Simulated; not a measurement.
# Yb2Ag4, PBE: a self-consistent calculation at fixed positions

Program: an electronic-structure code (development build), plane waves with its own PAW datasets. The cell is a slab in vacuum. It was generated, and needn't be a real material.

## Input

Lengths are in Å, energies in eV and positions fractional. Keys for the starting density, mixing and convergence are left out.

```yaml
crystal:
  lattice:
    - [4.604145, 0.0, 0.0]
    - [-2.068101, 5.341475, 0.0]
    - [0.0, 0.0, 14.632455]
  atoms:
    - { symbol: Yb, position: [0.478657, 0.648698, 0.013125] }
    - { symbol: Yb, position: [0.780342, 0.25739, 0.193055] }
    - { symbol: Ag, position: [0.057317, 0.825895, 0.190899] }
    - { symbol: Ag, position: [0.242666, 0.232597, 0.330685] }
    - { symbol: Ag, position: [0.243677, 0.111591, 0.028279] }
    - { symbol: Ag, position: [0.458997, 0.680505, 0.255282] }
kpoints:
  mp_grid: { grid: [4, 4, 1], shift: [0.0, 0.5, 0.0] }
magnetization:
  spin_polarized: false
scf:
  occupations: { method: fermi_dirac }
  lower_state_search: "off"
hamiltonian:
  pseudopotentials: { kind: paw }
  xc: pbe
basis:
  ecutwfc: 420
```

## Result

- Free energy: -57950.6397 eV per cell, -9658.4399 eV per atom (its zero depends on the PAW datasets)
- Energy extrapolated to zero smearing: -57950.4986 eV per cell
- Valence electrons: 124
- k-points at the start of the run: 8
- Spin: not polarised

Electrons near each atom are the smooth valence density's integral over a sphere (radii in Å: Yb 1.40, Ag 1.40). The spheres may overlap, only waves up to 11 Å⁻¹ are summed, and the values aren't ionic charges.

| Atom | Electrons |
|---|---|
| Yb 1 | 21.93 |
| Yb 2 | 21.94 |
| Ag 3 | 18.15 |
| Ag 4 | 17.99 |
| Ag 5 | 18.01 |
| Ag 6 | 18.13 |

Long-wave Fourier components of the smooth valence density, as its integral over the cell times exp(-iG·r), in electrons:

| h k l | d, Å | Re | Im |
|---|---|---|---|
| 0 0 1 | 14.633 | 47.0 | -79.6 |
| 0 0 2 | 7.316 | -18.2 | -20.2 |
| 0 1 0 | 5.341 | 1.82 | -1.55 |
| 0 1 1 | 5.018 | -3.38 | 9.40 |
| 0 1 -1 | 5.018 | 7.37 | 13.1 |
| 0 0 3 | 4.878 | 18.9 | 20.4 |
| 0 1 2 | 4.314 | 8.60 | -0.65 |
| 0 1 -2 | 4.314 | -7.06 | 10.1 |
| 1 0 0 | 4.294 | -14.6 | -23.6 |
| 1 -1 0 | 4.159 | 20.1 | 7.15 |
| 1 0 1 | 4.120 | -19.1 | -6.45 |
| 1 0 -1 | 4.120 | -4.29 | -4.27 |
| 1 -1 1 | 4.001 | 7.77 | -1.28 |
| 1 -1 -1 | 4.001 | 3.71 | 3.53 |

This state isn't known to be the ground state.
